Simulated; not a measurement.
# Yb2In6, PBE: a self-consistent calculation at fixed positions

Program: an electronic-structure code (development build), plane waves with its own PAW datasets. The cell is a known structure type with other elements put in, then strained and with its atoms displaced. It was generated, and needn't be a real material.

## Input

Lengths are in Å, energies in eV and positions fractional. Keys for the starting density, mixing and convergence are left out.

```yaml
crystal:
  lattice:
    - [4.481311, -0.013314, 0.093607]
    - [2.274781, -11.224271, 0.074657]
    - [-0.090758, 0.010537, -4.181701]
  atoms:
    - { symbol: Yb, position: [0.400807, 0.176765, 0.754134] }
    - { symbol: Yb, position: [0.595061, 0.839956, 0.26561] }
    - { symbol: In, position: [0.042574, 0.91675, 0.741852] }
    - { symbol: In, position: [0.961378, 0.080947, 0.250478] }
    - { symbol: In, position: [0.811946, 0.38423, 0.731573] }
    - { symbol: In, position: [0.181421, 0.613569, 0.269522] }
    - { symbol: In, position: [0.686305, 0.598465, 0.760746] }
    - { symbol: In, position: [0.305748, 0.378926, 0.265032] }
kpoints:
  mp_grid: { grid: [4, 2, 4], shift: [0.5, 0.5, 0.5] }
magnetization:
  spin_polarized: false
scf:
  occupations: { method: fermi_dirac }
  lower_state_search: "off"
hamiltonian:
  pseudopotentials: { kind: paw }
  xc: pbe
basis:
  ecutwfc: 420
```

## Result

- Free energy: -61176.8035 eV per cell, -7647.1004 eV per atom (its zero depends on the PAW datasets)
- Energy extrapolated to zero smearing: -61176.6413 eV per cell
- Valence electrons: 126
- k-points at the start of the run: 16
- Spin: not polarised

Electrons near each atom are the smooth valence density's integral over a sphere (radii in Å: Yb 1.40, In 1.40). The spheres may overlap, only waves up to 11 Å⁻¹ are summed, and the values aren't ionic charges.

| Atom | Electrons |
|---|---|
| Yb 1 | 22.02 |
| Yb 2 | 21.99 |
| In 3 | 11.58 |
| In 4 | 11.56 |
| In 5 | 11.66 |
| In 6 | 11.52 |
| In 7 | 11.63 |
| In 8 | 11.59 |

Long-wave Fourier components of the smooth valence density, as the integral over the cell of the density times exp(-iG·r), in electrons:

| h k l | d, Å | Re | Im |
|---|---|---|---|
| 0 1 0 | 11.217 | 6.59 | -2.53 |
| 0 2 0 | 5.609 | -3.68 | 3.09 |
| 1 1 0 | 4.396 | -16.3 | 0.91 |
| 1 0 0 | 4.387 | -12.4 | -0.69 |
| 0 0 1 | 4.179 | -4.44 | 0.13 |
| 0 1 -1 | 3.922 | -23.2 | 1.25 |
| 0 1 1 | 3.910 | 24.3 | -3.80 |
| 1 2 0 | 3.852 | 10.1 | 2.29 |
| 1 -1 0 | 3.832 | 16.1 | -1.00 |
| 0 3 0 | 3.739 | -17.6 | 7.82 |
| 0 2 -1 | 3.359 | -14.9 | -2.22 |
| 0 2 1 | 3.343 | 15.2 | -4.81 |
| 1 3 0 | 3.179 | 32.7 | -7.14 |
| 1 -2 0 | 3.160 | 34.8 | 5.47 |

This state isn't known to be the ground state.
